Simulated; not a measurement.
# Ba3In2O6, PBE with spin-orbit coupling: a self-consistent calculation at fixed positions

Program: an electronic-structure code (development build), plane waves with its own PAW datasets. The cell matches entry 2002418 of the Crystallography Open Database, at 1.038 times its volume per atom.

## Input

Lengths are in Å, energies in eV and positions fractional. Keys for the starting density, mixing and convergence are left out.

```yaml
crystal:
  lattice:
    - [0.0, 4.238489, 0.0]
    - [4.238489, 0.0, 0.0]
    - [2.119244, 2.119244, -10.986015]
  atoms:
    - { symbol: Ba, position: [0.5, 0.5, 0.0] }
    - { symbol: Ba, position: [0.3167, 0.3167, 0.3666] }
    - { symbol: Ba, position: [0.6833, 0.6833, 0.6334] }
    - { symbol: In, position: [0.1019, 0.1019, 0.7962] }
    - { symbol: In, position: [0.8981, 0.8981, 0.2038] }
    - { symbol: O, position: [0.584, 0.084, 0.832] }
    - { symbol: O, position: [0.084, 0.584, 0.832] }
    - { symbol: O, position: [0.416, 0.916, 0.168] }
    - { symbol: O, position: [0.916, 0.416, 0.168] }
    - { symbol: O, position: [0.2, 0.2, 0.6] }
    - { symbol: O, position: [0.8, 0.8, 0.4] }
kpoints:
  mp_grid: { grid: [4, 4, 2], shift: [0.5, 0.5, 0.5] }
magnetization:
  noncollinear: true
  spin_orbit: true
scf:
  occupations: { method: fermi_dirac, width: 0.018 }
hamiltonian:
  pseudopotentials: { kind: paw_fr }
  xc: pbe
basis:
  ecutwfc: 420
```

## Result

- Free energy: -32475.7076 eV per cell, -2952.3371 eV per atom (its zero depends on the PAW datasets)
- Energy extrapolated to zero smearing: -32475.7076 eV per cell
- Valence electrons: 92
- k-points at the start of the run: 10
- Spin: spinor wavefunctions, with every site's spin moment under 0.01 μB

Electrons near each atom are the smooth valence density's integral over a sphere (radii in Å: Ba 1.40, In 1.40, O 0.95). The spheres may overlap, only waves up to 11 Å⁻¹ are summed, and the values aren't ionic charges.

| Atom | Electrons |
|---|---|
| Ba 1 | 7.41 |
| Ba 2 | 7.37 |
| Ba 3 | 7.37 |
| In 4 | 11.65 |
| In 5 | 11.65 |
| O 6 | 5.63 |
| O 7 | 5.63 |
| O 8 | 5.63 |
| O 9 | 5.63 |
| O 10 | 5.58 |
| O 11 | 5.58 |

Long-wave Fourier components of the smooth valence density, as its integral over the cell times exp(-iG·r), in electrons:

| h k l | d, Å | Re | Im |
|---|---|---|---|
| 0 0 1 | 10.986 | 6.06 | 0.00 |
| 0 0 2 | 5.493 | -20.5 | 0.00 |
| 0 1 0 | 4.162 | 8.23 | 0.00 |
| 0 1 1 | 4.162 | 8.23 | 0.00 |
| 1 0 0 | 4.162 | 8.23 | 0.00 |
| 1 0 1 | 4.162 | 8.23 | 0.00 |
| 0 1 -1 | 3.668 | -10.1 | 0.00 |
| 1 0 -1 | 3.668 | -10.1 | 0.00 |
| 0 1 2 | 3.668 | -10.1 | 0.00 |
| 1 0 2 | 3.668 | -10.1 | 0.00 |
| 0 0 3 | 3.662 | -18.2 | 0.00 |
| 0 1 -2 | 3.051 | -15.7 | 0.00 |
| 1 0 -2 | 3.051 | -15.7 | 0.00 |
| 0 1 3 | 3.051 | -15.7 | 0.00 |

This state isn't known to be the ground state.
